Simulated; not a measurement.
# O4BrGdTl2, PBE: a self-consistent calculation at fixed positions

Program: an electronic-structure code (development build), plane waves with its own PAW datasets. The cell is a known structure type with other elements put in, then strained and with its atoms displaced. It was generated, and needn't be a real material.

## Input

Lengths are in Å, energies in eV and positions fractional. Keys for the starting density, mixing and convergence are left out.

```yaml
crystal:
  lattice:
    - [3.733738, 0.064507, -0.022058]
    - [0.064507, 3.893259, -0.01106]
    - [-0.051932, -0.026039, 8.95891]
  atoms:
    - { symbol: O, position: [0.448067, 0.966999, 0.874223] }
    - { symbol: O, position: [0.010506, 0.446624, 0.859508] }
    - { symbol: O, position: [0.516592, 0.067881, 0.138841] }
    - { symbol: O, position: [0.979833, 0.526202, 0.158725] }
    - { symbol: Br, position: [0.987177, 0.974566, 0.514092] }
    - { symbol: Gd, position: [0.981793, 0.975402, 0.981618] }
    - { symbol: Tl, position: [0.421065, 0.486407, 0.730634] }
    - { symbol: Tl, position: [0.482744, 0.476567, 0.292971] }
kpoints:
  mp_grid: { grid: [5, 5, 2], shift: [0.0, 0.0, 0.0] }
magnetization:
  spin_polarized: false
scf:
  occupations: { method: fermi_dirac }
  lower_state_search: "off"
hamiltonian:
  pseudopotentials: { kind: paw }
  xc: pbe
basis:
  ecutwfc: 420
```

## Result

- Free energy: -37264.8592 eV per cell, -4658.1074 eV per atom (its zero depends on the PAW datasets)
- Energy extrapolated to zero smearing: -37264.5399 eV per cell
- Valence electrons: 75
- k-points at the start of the run: 26
- Spin: not polarised

Electrons near each atom are the smooth valence density's integral over a sphere (radii in Å: O 0.95, Br 1.40, Gd 1.40, Tl 1.40). The spheres may overlap, only waves up to 11 Å⁻¹ are summed, and the values aren't ionic charges.

| Atom | Electrons |
|---|---|
| O 1 | 5.73 |
| O 2 | 5.75 |
| O 3 | 5.58 |
| O 4 | 5.55 |
| Br 5 | 5.99 |
| Gd 6 | 16.24 |
| Tl 7 | 11.45 |
| Tl 8 | 11.26 |

Long-wave Fourier components of the smooth valence density, as its integral over the cell times exp(-iG·r), in electrons:

| h k l | d, Å | Re | Im |
|---|---|---|---|
| 0 0 1 | 8.958 | 20.4 | 2.08 |
| 0 0 2 | 4.479 | -3.51 | 5.25 |
| 0 1 0 | 3.892 | -0.73 | -1.28 |
| 1 0 0 | 3.732 | 0.74 | -3.92 |
| 0 1 -1 | 3.576 | 13.0 | -1.39 |
| 0 1 1 | 3.562 | 10.9 | 2.28 |
| 1 0 -1 | 3.459 | 5.37 | -1.32 |
| 1 0 1 | 3.431 | 15.2 | 3.48 |
| 0 0 3 | 2.986 | -0.88 | 4.98 |
| 0 1 -2 | 2.946 | 27.3 | 3.38 |
| 0 1 2 | 2.930 | 26.0 | 3.92 |
| 1 0 -2 | 2.884 | 19.8 | 4.36 |
| 1 0 2 | 2.851 | 23.5 | 5.04 |
| 1 1 0 | 2.740 | 7.28 | 7.10 |

This state isn't known to be the ground state.
